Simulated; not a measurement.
# Se, PBE: a self-consistent calculation at fixed positions

Program: an electronic-structure code (development build), plane waves with its own PAW datasets. The system is an isolated atom, molecule or cluster in a periodic box.

## Input

Lengths are in Å, energies in eV and positions fractional. Keys for the starting density, mixing and convergence are left out.

```yaml
crystal:
  lattice:
    - [6.468605, 0.0, 0.0]
    - [0.0, 9.121757, 0.0]
    - [0.0, 0.0, 6.229688]
  atoms:
    - { symbol: Se, position: [0.781673, 0.808036, 0.319294] }
kpoints:
  mp_grid: { grid: [1, 1, 1], shift: [0.0, 0.0, 0.0] }
magnetization:
  spin_polarized: false
scf:
  occupations: { method: fermi_dirac }
  lower_state_search: "off"
hamiltonian:
  pseudopotentials: { kind: paw }
  xc: pbe
basis:
  ecutwfc: 420
```

## Result

- Free energy: -5465.9000 eV per cell, -5465.9000 eV per atom (its zero depends on the PAW datasets)
- Energy extrapolated to zero smearing: -5465.7092 eV per cell
- Valence electrons: 16
- k-points at the start of the run: 1
- Spin: not polarised

Electrons near each atom are the smooth valence density's integral over a sphere (radii in Å: Se 1.40). The spheres may overlap, only waves up to 11 Å⁻¹ are summed, and the values aren't ionic charges.

| Atom | Electrons |
|---|---|
| Se 1 | 14.47 |

Long-wave Fourier components of the smooth valence density, as its integral over the cell times exp(-iG·r), in electrons:

| h k l | d, Å | Re | Im |
|---|---|---|---|
| 0 1 0 | 9.122 | 5.41 | 14.2 |
| 1 0 0 | 6.469 | 2.86 | 14.2 |
| 0 0 1 | 6.230 | -6.06 | -13.0 |
| 1 1 0 | 5.277 | -11.7 | 7.37 |
| 1 -1 0 | 5.277 | 13.6 | 2.27 |
| 0 1 1 | 5.144 | 9.55 | -9.83 |
| 0 1 -1 | 5.144 | -13.7 | -0.97 |
| 0 2 0 | 4.561 | -9.82 | 8.77 |
| 1 0 1 | 4.487 | 10.6 | -7.78 |
| 1 0 -1 | 4.487 | -12.8 | -3.07 |
| 1 1 1 | 4.026 | 10.6 | 6.81 |
| 1 1 -1 | 4.026 | -1.61 | -12.5 |
| 1 -1 1 | 4.026 | -3.35 | -12.1 |
| 1 -1 -1 | 4.026 | -7.11 | 10.4 |

This state isn't known to be the ground state.
